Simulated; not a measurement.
# Sb3Pd, PBE with spin-orbit coupling: a self-consistent calculation at fixed positions

Program: an electronic-structure code (development build), plane waves with its own PAW datasets. The cell is a known structure type with other elements put in, at an estimated volume. It was generated, and needn't be a real material.

## Input

Lengths are in Å, energies in eV and positions fractional. Keys for the starting density, mixing and convergence are left out.

```yaml
crystal:
  lattice:
    - [-3.01241, 3.01241, 3.01241]
    - [3.01241, -3.01241, 3.01241]
    - [3.01241, 3.01241, -3.01241]
  atoms:
    - { symbol: Sb, position: [0.0, 0.5, 0.5] }
    - { symbol: Sb, position: [0.5, 0.0, 0.5] }
    - { symbol: Sb, position: [0.5, 0.5, 0.0] }
    - { symbol: Pd, position: [0.0, 0.0, 0.0], spin: 1, spin_axis: [0.57735, 0.57735, -0.57735] }
kpoints:
  mp_grid: { grid: [4, 4, 4], shift: [0.0, 0.0, 0.0] }
magnetization:
  noncollinear: true
  spin_orbit: true
scf:
  occupations: { method: fermi_dirac }
hamiltonian:
  pseudopotentials: { kind: paw_fr }
  xc: pbe
basis:
  ecutwfc: 420
```

## Result

- Free energy: -26435.4256 eV per cell, -6608.8564 eV per atom (its zero depends on the PAW datasets)
- Energy extrapolated to zero smearing: -26435.3777 eV per cell
- Valence electrons: 63
- k-points at the start of the run: 13
- Spin: spinor wavefunctions, with every site's spin moment under 0.01 μB

Electrons near each atom are the smooth valence density's integral over a sphere (radii in Å: Sb 1.40, Pd 1.40). The spheres may overlap, only waves up to 11 Å⁻¹ are summed, and the values aren't ionic charges.

| Atom | Electrons |
|---|---|
| Sb 1 | 13.00 |
| Sb 2 | 13.00 |
| Sb 3 | 13.00 |
| Pd 4 | 17.04 |

Long-wave Fourier components of the smooth valence density, as its integral over the cell times exp(-iG·r), in electrons:

| h k l | d, Å | Re | Im |
|---|---|---|---|
| 0 0 1 | 4.260 | 3.22 | 0.00 |
| 0 1 0 | 4.260 | 3.22 | 0.00 |
| 0 1 -1 | 4.260 | 3.22 | 0.00 |
| 1 0 0 | 4.260 | 3.22 | 0.00 |
| 1 0 -1 | 4.260 | 3.22 | 0.00 |
| 1 -1 0 | 4.260 | 3.22 | 0.00 |
| 1 1 -1 | 3.012 | 38.2 | 0.00 |
| 1 -1 1 | 3.012 | 38.2 | 0.00 |
| 1 -1 -1 | 3.012 | 38.2 | 0.00 |
| 0 1 1 | 2.460 | 2.30 | 0.00 |
| 0 1 -2 | 2.460 | 2.30 | 0.00 |
| 0 2 -1 | 2.460 | 2.30 | 0.00 |
| 1 0 1 | 2.460 | 2.30 | 0.00 |
| 1 0 -2 | 2.460 | 2.30 | 0.00 |

This state isn't known to be the ground state.
